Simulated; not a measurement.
# CuF3, r2SCAN: a self-consistent calculation at fixed positions

Program: an electronic-structure code (development build), plane waves with its own PAW datasets. The system is an isolated atom, molecule or cluster in a periodic box.

## Input

Lengths are in Å, energies in eV and positions fractional. Keys for the starting density, mixing and convergence are left out.

```yaml
crystal:
  lattice:
    - [11.503427, 0.0, 0.0]
    - [0.0, 10.936445, 0.0]
    - [0.0, 0.0, 9.990734]
  atoms:
    - { symbol: Cu, position: [0.518423369, 0.539047324, 0.4736755] }
    - { symbol: F, position: [0.63430566, 0.615346844, 0.445141205] }
    - { symbol: F, position: [0.538138724, 0.384653156, 0.57893602] }
    - { symbol: F, position: [0.36569434, 0.571258315, 0.42106398] }
kpoints:
  mp_grid: { grid: [1, 1, 1], shift: [0.0, 0.0, 0.0] }
magnetization:
  spin_polarized: false
scf:
  occupations: { method: fermi_dirac }
  lower_state_search: "off"
hamiltonian:
  pseudopotentials: { kind: paw }
  xc: r2scan
basis:
  ecutwfc: 500
```

## Result

- Free energy: -9054.3610 eV per cell, -2263.5902 eV per atom (its zero depends on the PAW datasets)
- Energy extrapolated to zero smearing: -9054.2373 eV per cell
- Valence electrons: 40
- k-points at the start of the run: 1
- Spin: not polarised

Electrons near each atom are the smooth valence density's integral over a sphere (radii in Å: Cu 1.40, F 0.96). The spheres may overlap, only waves up to 11 Å⁻¹ are summed, and the values aren't ionic charges.

| Atom | Electrons |
|---|---|
| Cu 1 | 19.45 |
| F 2 | 6.77 |
| F 3 | 6.53 |
| F 4 | 6.58 |

Long-wave Fourier components of the smooth valence density, as its integral over the cell times exp(-iG·r), in electrons:

| h k l | d, Å | Re | Im |
|---|---|---|---|
| 1 0 0 | 11.503 | -34.1 | 3.72 |
| 0 1 0 | 10.936 | -34.3 | 7.38 |
| 0 0 1 | 9.991 | -36.6 | -5.30 |
| 1 1 0 | 7.926 | 29.0 | -7.18 |
| 1 -1 0 | 7.926 | 30.1 | 2.41 |
| 1 0 1 | 7.543 | 30.2 | -0.34 |
| 1 0 -1 | 7.543 | 32.6 | -7.12 |
| 0 1 1 | 7.376 | 37.4 | -2.04 |
| 0 1 -1 | 7.376 | 25.7 | -12.1 |
| 1 1 1 | 6.209 | -30.1 | 4.47 |
| 1 1 -1 | 6.209 | -23.0 | 9.99 |
| 1 -1 1 | 6.209 | -22.2 | -6.35 |
| 1 -1 -1 | 6.209 | -33.9 | 1.85 |
| 2 0 0 | 5.752 | 20.8 | -6.94 |

This state isn't known to be the ground state.
